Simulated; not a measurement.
# S4SnCu2Hg, r2SCAN: a self-consistent calculation at fixed positions

Program: an electronic-structure code (development build), plane waves with its own PAW datasets. The cell is a crystal's, with a point defect. It was generated, and needn't be a real material.

## Input

Lengths are in Å, energies in eV and positions fractional. Keys for the starting density, mixing and convergence are left out.

```yaml
crystal:
  lattice:
    - [-0.121764, 5.65471, -0.007783]
    - [5.570586, -0.121764, 0.158137]
    - [2.57052, 2.774047, -5.423665]
  atoms:
    - { symbol: S, position: [0.019253, 0.011578, 0.988983] }
    - { symbol: Sn, position: [0.492117, 0.500984, 0.008572] }
    - { symbol: Cu, position: [0.204185, 0.766324, 0.486068] }
    - { symbol: Cu, position: [0.738954, 0.230573, 0.477183] }
    - { symbol: Hg, position: [0.632284, 0.616181, 0.261747] }
    - { symbol: S, position: [0.402964, 0.873437, 0.730781] }
    - { symbol: S, position: [0.127129, 0.137097, 0.278534] }
    - { symbol: S, position: [0.908764, 0.442273, 0.712523] }
kpoints:
  mp_grid: { grid: [4, 4, 4], shift: [0.0, 0.0, 0.5] }
magnetization:
  spin_polarized: false
scf:
  occupations: { method: methfessel_paxton, width: 0.1601 }
  lower_state_search: "off"
hamiltonian:
  pseudopotentials: { kind: paw }
  xc: r2scan
total_charge: -2
basis:
  ecutwfc: 500
```

## Result

- Free energy: -36732.0617 eV per cell, -4591.5077 eV per atom (its zero depends on the PAW datasets)
- Energy extrapolated to zero smearing: -36732.0615 eV per cell
- Valence electrons: 98
- k-points at the start of the run: 32
- Spin: not polarised

Electrons near each atom are the smooth valence density's integral over a sphere (radii in Å: S 1.32, Sn 1.40, Cu 1.40, Hg 1.40). The spheres may overlap, only waves up to 11 Å⁻¹ are summed, and the values aren't ionic charges.

| Atom | Electrons |
|---|---|
| S 1 | 5.31 |
| Sn 2 | 12.65 |
| Cu 3 | 19.06 |
| Cu 4 | 18.85 |
| Hg 5 | 19.02 |
| S 6 | 5.47 |
| S 7 | 5.63 |
| S 8 | 5.63 |

Long-wave Fourier components of the smooth valence density, as its integral over the cell times exp(-iG·r), in electrons:

| h k l | d, Å | Re | Im |
|---|---|---|---|
| 0 0 1 | 5.492 | -22.2 | -16.7 |
| 0 1 0 | 5.077 | -13.5 | 9.13 |
| 1 0 1 | 5.027 | -0.11 | 6.62 |
| 1 0 0 | 5.023 | -10.9 | 8.60 |
| 0 1 1 | 4.852 | -4.11 | 8.35 |
| 1 -1 0 | 4.052 | -5.92 | -6.37 |
| 1 1 1 | 3.880 | -28.5 | -9.93 |
| 1 -1 1 | 3.327 | 38.9 | -13.8 |
| 1 1 0 | 3.228 | 38.7 | -16.1 |
| 1 -1 -1 | 3.198 | 41.0 | 23.9 |
| 0 1 -1 | 3.140 | -12.6 | -7.97 |
| 1 1 2 | 3.113 | 41.3 | 32.1 |
| 1 0 2 | 3.074 | 2.34 | -7.16 |
| 1 0 -1 | 3.071 | -17.0 | -8.91 |

This state isn't known to be the ground state.
